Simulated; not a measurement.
# I4Tl2Ag2, r2SCAN: a self-consistent calculation at fixed positions

Program: an electronic-structure code (development build), plane waves with its own PAW datasets. The cell is a known structure type with other elements put in, at an estimated volume, with no exact symmetry. It was generated, and needn't be a real material.

## Input

Lengths are in Å, energies in eV and positions fractional. Keys for the starting density, mixing and convergence are left out.

```yaml
crystal:
  lattice:
    - [-4.30026025, 4.30276409, 3.95740431]
    - [4.32340818, -4.30752687, 3.98779356]
    - [4.32455484, 4.33182146, -3.96258912]
  atoms:
    - { symbol: I, position: [0.703236, 0.192312, 0.876432] }
    - { symbol: I, position: [0.199277, 0.316743, 0.492656] }
    - { symbol: I, position: [0.334972, 0.821551, 0.141397] }
    - { symbol: I, position: [0.840502, 0.645515, 0.503077] }
    - { symbol: Tl, position: [0.258212, 0.276502, 0.02169] }
    - { symbol: Tl, position: [0.786192, 0.760274, 0.008692] }
    - { symbol: Ag, position: [0.264955, 0.73947, 0.497587] }
    - { symbol: Ag, position: [0.743711, 0.228305, 0.505997] }
kpoints:
  mp_grid: { grid: [3, 3, 3], shift: [0.0, 0.0, 0.5] }
magnetization:
  spin_polarized: false
scf:
  occupations: { method: fermi_dirac }
  lower_state_search: "off"
hamiltonian:
  pseudopotentials: { kind: paw }
  xc: r2scan
basis:
  ecutwfc: 500
```

## Result

- Free energy: -68241.2460 eV per cell, -8530.1558 eV per atom (its zero depends on the PAW datasets)
- Energy extrapolated to zero smearing: -68241.2460 eV per cell
- Valence electrons: 132
- k-points at the start of the run: 14
- Spin: not polarised

Electrons near each atom are the smooth valence density's integral over a sphere (radii in Å: I 1.40, Tl 1.40, Ag 1.40). The spheres may overlap, only waves up to 11 Å⁻¹ are summed, and the values aren't ionic charges.

| Atom | Electrons |
|---|---|
| I 1 | 15.08 |
| I 2 | 15.08 |
| I 3 | 15.09 |
| I 4 | 15.09 |
| Tl 5 | 11.11 |
| Tl 6 | 11.10 |
| Ag 7 | 17.88 |
| Ag 8 | 17.92 |

Long-wave Fourier components of the smooth valence density, as its integral over the cell times exp(-iG·r), in electrons:

| h k l | d, Å | Re | Im |
|---|---|---|---|
| 0 0 1 | 6.128 | -22.3 | -3.17 |
| 1 -1 0 | 6.093 | -25.9 | 2.13 |
| 0 1 0 | 5.868 | -3.25 | -2.06 |
| 0 1 -1 | 5.850 | 1.35 | 1.27 |
| 1 0 0 | 5.843 | 0.38 | -0.35 |
| 1 0 -1 | 5.834 | 6.14 | 0.69 |
| 1 -1 -1 | 4.324 | 16.3 | 1.91 |
| 1 -1 1 | 4.317 | 18.2 | -1.05 |
| 1 1 -1 | 3.973 | 2.71 | -2.90 |
| 0 1 1 | 3.489 | 30.7 | -0.40 |
| 1 0 1 | 3.482 | -29.7 | 4.71 |
| 0 1 -2 | 3.478 | -31.5 | -2.33 |
| 1 -2 0 | 3.478 | -33.0 | 8.08 |
| 1 0 -2 | 3.476 | 29.2 | -1.29 |

This state isn't known to be the ground state.
